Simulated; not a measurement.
# Ge4La4, a composed functional: a self-consistent calculation at fixed positions

Program: an electronic-structure code (development build), plane waves with its own PAW datasets. The cell is strained, with displaced atoms. It was generated, and needn't be a real material.

## Input

Lengths are in Å, energies in eV and positions fractional. Keys for the starting density, mixing and convergence are left out.

```yaml
crystal:
  lattice:
    - [4.857948, 0.087236, 0.052922]
    - [2.297269, -6.71057, 0.130451]
    - [-0.078297, 0.101905, -6.946662]
  atoms:
    - { symbol: Ge, position: [0.405393, 0.192826, 0.454387] }
    - { symbol: Ge, position: [0.58188, 0.811934, 0.943193] }
    - { symbol: Ge, position: [0.595876, 0.806923, 0.555868] }
    - { symbol: Ge, position: [0.400828, 0.19056, 0.04423] }
    - { symbol: La, position: [0.049555, 0.897974, 0.248723] }
    - { symbol: La, position: [0.952875, 0.0959, 0.739841] }
    - { symbol: La, position: [0.220707, 0.550563, 0.752025] }
    - { symbol: La, position: [0.78021, 0.450076, 0.249776] }
kpoints:
  mp_grid: { grid: [4, 3, 3], shift: [0.5, 0.5, 0.0] }
magnetization:
  spin_polarized: false
scf:
  occupations: { method: cold, width: 0.1164 }
  lower_state_search: "off"
hamiltonian:
  pseudopotentials: { kind: paw }
  xc: { exchange: r2scan, correlation: pbe }
basis:
  ecutwfc: 500
```

## Result

- Free energy: -42272.5208 eV per cell, -5284.0651 eV per atom (its zero depends on the PAW datasets)
- Energy extrapolated to zero smearing: -42272.5191 eV per cell
- Valence electrons: 100
- k-points at the start of the run: 18
- Spin: not polarised

Electrons near each atom are the smooth valence density's integral over a sphere (radii in Å: Ge 1.40, La 1.40). The spheres may overlap, only waves up to 11 Å⁻¹ are summed, and the values aren't ionic charges.

| Atom | Electrons |
|---|---|
| Ge 1 | 12.93 |
| Ge 2 | 12.99 |
| Ge 3 | 12.97 |
| Ge 4 | 12.93 |
| La 5 | 8.18 |
| La 6 | 8.20 |
| La 7 | 8.18 |
| La 8 | 8.16 |

Long-wave Fourier components of the smooth valence density, as its integral over the cell times exp(-iG·r), in electrons:

| h k l | d, Å | Re | Im |
|---|---|---|---|
| 0 0 1 | 6.943 | -0.37 | 1.75 |
| 0 1 0 | 6.748 | 16.2 | 0.22 |
| 0 1 -1 | 4.915 | 10.2 | -0.60 |
| 0 1 1 | 4.767 | -10.1 | 0.99 |
| 1 0 0 | 4.624 | -23.8 | -1.13 |
| 1 1 0 | 4.514 | -23.7 | -0.67 |
| 1 0 -1 | 3.869 | -0.86 | 0.20 |
| 1 1 -1 | 3.840 | -0.47 | 0.34 |
| 1 0 1 | 3.829 | -0.37 | -2.68 |
| 1 1 1 | 3.731 | 0.21 | -1.57 |
| 0 0 2 | 3.471 | 14.3 | -0.35 |
| 0 2 0 | 3.374 | -20.2 | 0.28 |
| 1 -1 0 | 3.364 | 10.1 | 0.09 |
| 1 2 0 | 3.239 | 11.5 | 0.35 |

This state isn't known to be the ground state.
